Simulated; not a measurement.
# Cu4Ce2, PBE +U: a self-consistent calculation at fixed positions

Program: an electronic-structure code (development build), plane waves with its own PAW datasets. The cell matches entry 2310301 of the Crystallography Open Database, at 0.980 times its volume per atom.

## Input

Lengths are in Å, energies in eV and positions fractional. Keys for the starting density, mixing and convergence are left out.

```yaml
crystal:
  lattice:
    - [-2.20014971, 3.50136692, 3.74472434]
    - [2.20014971, -3.50136692, 3.74472434]
    - [2.20014971, 3.50136692, -3.74472434]
  atoms:
    - { symbol: Cu, position: [0.2158, 0.1648, 0.051], spin: 1.0 }
    - { symbol: Cu, position: [0.6138, 0.1648, 0.449], spin: 1.0 }
    - { symbol: Cu, position: [0.7842, 0.8352, 0.949], spin: 1.0 }
    - { symbol: Cu, position: [0.3862, 0.8352, 0.551], spin: 1.0 }
    - { symbol: Ce, position: [0.7877, 0.5377, 0.25], spin: 1.0 }
    - { symbol: Ce, position: [0.2123, 0.4623, 0.75], spin: 1.0 }
kpoints:
  mp_grid: { grid: [4, 5, 5], shift: [0.0, 0.0, 0.0] }
magnetization:
  spin_polarized: true
scf:
  occupations: { method: fermi_dirac, width: 0.0965 }
hamiltonian:
  pseudopotentials: { kind: paw }
  xc: pbe
  hubbard:
    projectors: all-electron-ortho-atomic
    sites:
      - { species: Ce, l: f, u_eff: 5.57 }
      - { species: Cu, l: d, u_eff: 3.35 }
basis:
  ecutwfc: 420
```

## Result

- Free energy: -39649.9256 eV per cell, -6608.3209 eV per atom (its zero depends on the PAW datasets)
- Energy extrapolated to zero smearing: -39649.8652 eV per cell
- Valence electrons: 100
- k-points at the start of the run: 51 (the crystal's symmetry wasn't imposed)
- Spin: collinear
- Total spin moment of the cell: about 2.3 μB

Electrons near each atom are the smooth valence density's integral over a sphere (radii in Å: Cu 1.40, Ce 1.40). The spheres may overlap, only waves up to 11 Å⁻¹ are summed, and the values aren't ionic charges. The spin moments are the program's own, from other spheres that don't overlap.

| Atom | Electrons | Spin moment, μB |
|---|---|---|
| Cu 1 | 18.62 | 0.00 |
| Cu 2 | 18.62 | 0.00 |
| Cu 3 | 18.62 | 0.00 |
| Cu 4 | 18.62 | 0.00 |
| Ce 5 | 9.42 | 1.02 |
| Ce 6 | 9.42 | 1.02 |

Long-wave Fourier components of the smooth valence density, as its integral over the cell times exp(-iG·r), in electrons:

| h k l | d, Å | Re | Im |
|---|---|---|---|
| 0 1 -1 | 5.115 | 14.8 | 0.00 |
| 1 0 0 | 5.115 | -14.8 | 0.00 |
| 0 1 0 | 3.794 | 20.3 | 0.00 |
| 1 0 -1 | 3.794 | 20.3 | 0.00 |
| 1 1 -1 | 3.745 | -19.4 | 0.00 |
| 1 -1 1 | 3.501 | 38.4 | 0.00 |
| 0 2 -1 | 2.641 | 18.4 | -0.01 |
| 1 1 0 | 2.641 | -18.3 | -0.01 |
| 2 0 -1 | 2.641 | -18.3 | -0.01 |
| 1 1 -2 | 2.641 | 18.3 | -0.01 |
| 1 -2 1 | 2.573 | 28.7 | 0.00 |
| 2 -1 0 | 2.573 | 28.6 | 0.00 |
| 0 1 -2 | 2.573 | 28.7 | 0.00 |
| 1 0 1 | 2.573 | 28.7 | 0.00 |

This state isn't known to be the ground state. An open f shell has many self-consistent states, and a run often ends in a higher one.
